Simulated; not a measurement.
# Cl4Be2, PBE: a self-consistent calculation at fixed positions

Program: an electronic-structure code (development build), plane waves with its own PAW datasets. The cell is strained, with displaced atoms. It was generated, and needn't be a real material.

## Input

Lengths are in Å, energies in eV and positions fractional. Keys for the starting density, mixing and convergence are left out.

```yaml
crystal:
  lattice:
    - [0.012741, -0.089328, 5.287665]
    - [5.214581, -0.041318, 0.012882]
    - [2.562584, 4.767336, -2.721191]
  atoms:
    - { symbol: Cl, position: [0.116522, 0.088985, 0.238045] }
    - { symbol: Cl, position: [0.893077, 0.920708, 0.764563] }
    - { symbol: Cl, position: [0.38339, 0.309299, 0.765235] }
    - { symbol: Cl, position: [0.621261, 0.690605, 0.224423] }
    - { symbol: Be, position: [0.253793, 0.984436, 0.017304] }
    - { symbol: Be, position: [0.71893, 0.011922, 0.988281] }
kpoints:
  mp_grid: { grid: [4, 4, 4], shift: [0.5, 0.5, 0.5] }
magnetization:
  spin_polarized: false
scf:
  occupations: { method: fermi_dirac }
  lower_state_search: "off"
hamiltonian:
  pseudopotentials: { kind: paw }
  xc: pbe
basis:
  ecutwfc: 420
```

## Result

- Free energy: -4511.7236 eV per cell, -751.9539 eV per atom (its zero depends on the PAW datasets)
- Energy extrapolated to zero smearing: -4511.7236 eV per cell
- Valence electrons: 32
- k-points at the start of the run: 32
- Spin: not polarised

Electrons near each atom are the smooth valence density's integral over a sphere (radii in Å: Cl 1.28, Be 1.31). The spheres may overlap, only waves up to 11 Å⁻¹ are summed, and the values aren't ionic charges.

| Atom | Electrons |
|---|---|
| Cl 1 | 6.30 |
| Cl 2 | 6.32 |
| Cl 3 | 6.36 |
| Cl 4 | 6.36 |
| Be 5 | 2.73 |
| Be 6 | 2.84 |

Long-wave Fourier components of the smooth valence density, as its integral over the cell times exp(-iG·r), in electrons:

| h k l | d, Å | Re | Im |
|---|---|---|---|
| 0 0 1 | 4.741 | 4.51 | 0.03 |
| 1 0 -1 | 4.686 | -0.65 | 0.22 |
| 0 1 0 | 4.600 | 7.36 | -0.26 |
| 1 0 0 | 4.550 | 0.11 | -0.15 |
| 0 1 1 | 4.538 | 6.69 | 0.45 |
| 1 1 0 | 3.720 | -0.31 | -0.14 |
| 1 -1 -1 | 3.704 | -0.76 | 0.15 |
| 1 1 -1 | 2.979 | 12.8 | -0.64 |
| 1 -1 -2 | 2.937 | -13.1 | 0.44 |
| 1 -1 0 | 2.901 | 12.4 | -0.13 |
| 1 1 1 | 2.877 | -12.5 | 0.32 |
| 1 0 -2 | 2.755 | -0.64 | -0.19 |
| 0 1 -1 | 2.722 | -1.72 | 0.14 |
| 0 1 2 | 2.684 | -1.36 | 0.49 |

This state isn't known to be the ground state.
